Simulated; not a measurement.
# Cr2Pb2Cl10, PBE: a self-consistent calculation at fixed positions

Program: an electronic-structure code (development build), plane waves with its own PAW datasets. The cell is a known structure type with other elements put in, then strained and with its atoms displaced. It was generated, and needn't be a real material.

## Input

Lengths are in Å, energies in eV and positions fractional. Keys for the starting density, mixing and convergence are left out.

```yaml
crystal:
  lattice:
    - [6.859803, -0.036615, 0.068502]
    - [-0.060846, 11.377749, 0.008267]
    - [0.053856, 0.003911, 5.296306]
  atoms:
    - { symbol: Cr, position: [0.003569, 0.128854, 0.246482] }
    - { symbol: Cr, position: [0.498686, 0.875184, 0.749905] }
    - { symbol: Pb, position: [0.495998, 0.325882, 0.73456] }
    - { symbol: Pb, position: [0.993041, 0.673333, 0.227723] }
    - { symbol: Cl, position: [0.491318, 0.53516, 0.176765] }
    - { symbol: Cl, position: [0.010095, 0.458851, 0.674119] }
    - { symbol: Cl, position: [0.004237, 0.954366, 0.146999] }
    - { symbol: Cl, position: [0.498488, 0.049907, 0.637167] }
    - { symbol: Cl, position: [0.246697, 0.213658, 0.135701] }
    - { symbol: Cl, position: [0.255705, 0.776972, 0.638841] }
    - { symbol: Cl, position: [0.741535, 0.220059, 0.125253] }
    - { symbol: Cl, position: [0.758136, 0.776563, 0.637501] }
    - { symbol: Cl, position: [0.993993, 0.134825, 0.627716] }
    - { symbol: Cl, position: [0.493879, 0.869391, 0.127818] }
kpoints:
  mp_grid: { grid: [3, 2, 4], shift: [0.0, 0.5, 0.5] }
magnetization:
  spin_polarized: false
scf:
  occupations: { method: fermi_dirac }
  lower_state_search: "off"
hamiltonian:
  pseudopotentials: { kind: paw }
  xc: pbe
basis:
  ecutwfc: 420
```

## Result

- Free energy: -41371.6495 eV per cell, -2955.1178 eV per atom (its zero depends on the PAW datasets)
- Energy extrapolated to zero smearing: -41371.3904 eV per cell
- Valence electrons: 126
- k-points at the start of the run: 12
- Spin: not polarised

Electrons near each atom are the smooth valence density's integral over a sphere (radii in Å: Cr 1.40, Pb 1.40, Cl 1.28). The spheres may overlap, only waves up to 11 Å⁻¹ are summed, and the values aren't ionic charges.

| Atom | Electrons |
|---|---|
| Cr 1 | 14.42 |
| Cr 2 | 14.25 |
| Pb 3 | 11.64 |
| Pb 4 | 11.63 |
| Cl 5 | 6.08 |
| Cl 6 | 6.08 |
| Cl 7 | 6.31 |
| Cl 8 | 6.30 |
| Cl 9 | 6.38 |
| Cl 10 | 6.29 |
| Cl 11 | 6.24 |
| Cl 12 | 6.25 |
| Cl 13 | 6.33 |
| Cl 14 | 6.35 |

Long-wave Fourier components of the smooth valence density, as its integral over the cell times exp(-iG·r), in electrons:

| h k l | d, Å | Re | Im |
|---|---|---|---|
| 0 1 0 | 11.377 | 20.3 | -0.70 |
| 1 0 0 | 6.859 | -0.12 | -1.12 |
| 1 -1 0 | 5.902 | 0.12 | 5.29 |
| 1 1 0 | 5.846 | -0.70 | -5.55 |
| 0 2 0 | 5.689 | -15.7 | -0.73 |
| 0 0 1 | 5.295 | 0.74 | 0.19 |
| 0 1 1 | 4.804 | -3.48 | -3.56 |
| 0 1 -1 | 4.798 | 3.91 | -3.07 |
| 1 -2 0 | 4.402 | -1.21 | 36.9 |
| 1 2 0 | 4.356 | -0.18 | -38.7 |
| 1 0 1 | 4.233 | -2.98 | -32.6 |
| 1 0 -1 | 4.151 | -2.97 | 32.4 |
| 1 -1 1 | 3.974 | 3.37 | -18.5 |
| 1 1 1 | 3.960 | 3.98 | -17.1 |

This state isn't known to be the ground state.
